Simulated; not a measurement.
# Li4Ni2Cl8, PBE +U: a self-consistent calculation at fixed positions

Program: an electronic-structure code (development build), plane waves with its own PAW datasets. The cell is a known structure type with other elements put in, at an estimated volume. It was generated, and needn't be a real material.

## Input

Lengths are in Å, energies in eV and positions fractional. Keys for the starting density, mixing and convergence are left out.

```yaml
crystal:
  lattice:
    - [-7.40656103, 0.0, 0.0]
    - [3.38905394, -3.74941497, 5.05906133]
    - [-3.38905394, 3.74941497, 5.05906133]
  atoms:
    - { symbol: Li, position: [0.75, 0.812, 0.812] }
    - { symbol: Li, position: [0.25, 0.188, 0.188] }
    - { symbol: Li, position: [0.0, 0.5, 0.5] }
    - { symbol: Li, position: [0.5, 0.5, 0.5] }
    - { symbol: Ni, position: [0.5, 0.0, 0.5], spin: 2.0 }
    - { symbol: Ni, position: [0.0, 0.5, 0.0], spin: 2.0 }
    - { symbol: Cl, position: [0.9982, 0.2613, 0.7533] }
    - { symbol: Cl, position: [0.5018, 0.7533, 0.2613] }
    - { symbol: Cl, position: [0.0018, 0.7387, 0.2467] }
    - { symbol: Cl, position: [0.4982, 0.2467, 0.7387] }
    - { symbol: Cl, position: [0.0023, 0.266, 0.25] }
    - { symbol: Cl, position: [0.4977, 0.25, 0.266] }
    - { symbol: Cl, position: [0.9977, 0.734, 0.75] }
    - { symbol: Cl, position: [0.5023, 0.75, 0.734] }
kpoints:
  mp_grid: { grid: [4, 3, 3], shift: [0.0, 0.0, 0.0] }
magnetization:
  spin_polarized: true
scf:
  occupations: { method: fermi_dirac }
  lower_state_search: "off"
hamiltonian:
  pseudopotentials: { kind: paw }
  xc: pbe
  hubbard:
    projectors: all-electron-ortho-atomic
    sites: [{ species: Ni, l: d, u_eff: 3.4 }]
basis:
  ecutwfc: 420
```

## Result

- Free energy: -21149.0660 eV per cell, -1510.6476 eV per atom (its zero depends on the PAW datasets)
- Energy extrapolated to zero smearing: -21149.0658 eV per cell
- Valence electrons: 104
- k-points at the start of the run: 14
- Spin: collinear
- Total spin moment of the cell: about 4.0 μB

Electrons near each atom are the smooth valence density's integral over a sphere (radii in Å: Li 1.40, Ni 1.38, Cl 1.28). The spheres may overlap, only waves up to 11 Å⁻¹ are summed, and the values aren't ionic charges. The spin moments are the program's own, from other spheres that don't overlap.

| Atom | Electrons | Spin moment, μB |
|---|---|---|
| Li 1 | 3.42 | 0.00 |
| Li 2 | 3.42 | 0.00 |
| Li 3 | 2.74 | 0.00 |
| Li 4 | 2.74 | 0.00 |
| Ni 5 | 16.92 | 1.65 |
| Ni 6 | 16.92 | 1.65 |
| Cl 7 | 6.22 | 0.05 |
| Cl 8 | 6.22 | 0.05 |
| Cl 9 | 6.22 | 0.05 |
| Cl 10 | 6.22 | 0.05 |
| Cl 11 | 6.28 | 0.06 |
| Cl 12 | 6.28 | 0.06 |
| Cl 13 | 6.28 | 0.06 |
| Cl 14 | 6.28 | 0.06 |

Long-wave Fourier components of the smooth valence density, as its integral over the cell times exp(-iG·r), in electrons:

| h k l | d, Å | Re | Im |
|---|---|---|---|
| 0 1 0 | 6.025 | -4.82 | 0.00 |
| 0 0 1 | 6.025 | -4.82 | 0.00 |
| 1 0 1 | 5.963 | 30.2 | 0.00 |
| 1 -1 0 | 5.963 | -30.2 | 0.00 |
| 0 1 1 | 5.059 | -29.9 | 0.00 |
| 0 1 -1 | 3.749 | -21.1 | 0.00 |
| 1 1 1 | 3.722 | -2.75 | 0.00 |
| 1 -1 -1 | 3.722 | 2.75 | 0.00 |
| 2 -1 1 | 3.690 | -28.9 | 0.00 |
| 1 -2 0 | 3.575 | 3.05 | 0.00 |
| 1 0 2 | 3.575 | -3.05 | 0.00 |
| 1 1 0 | 3.275 | -33.3 | 0.00 |
| 1 0 -1 | 3.275 | 33.3 | 0.00 |
| 2 0 1 | 3.245 | -6.73 | 0.00 |

This state isn't known to be the ground state.
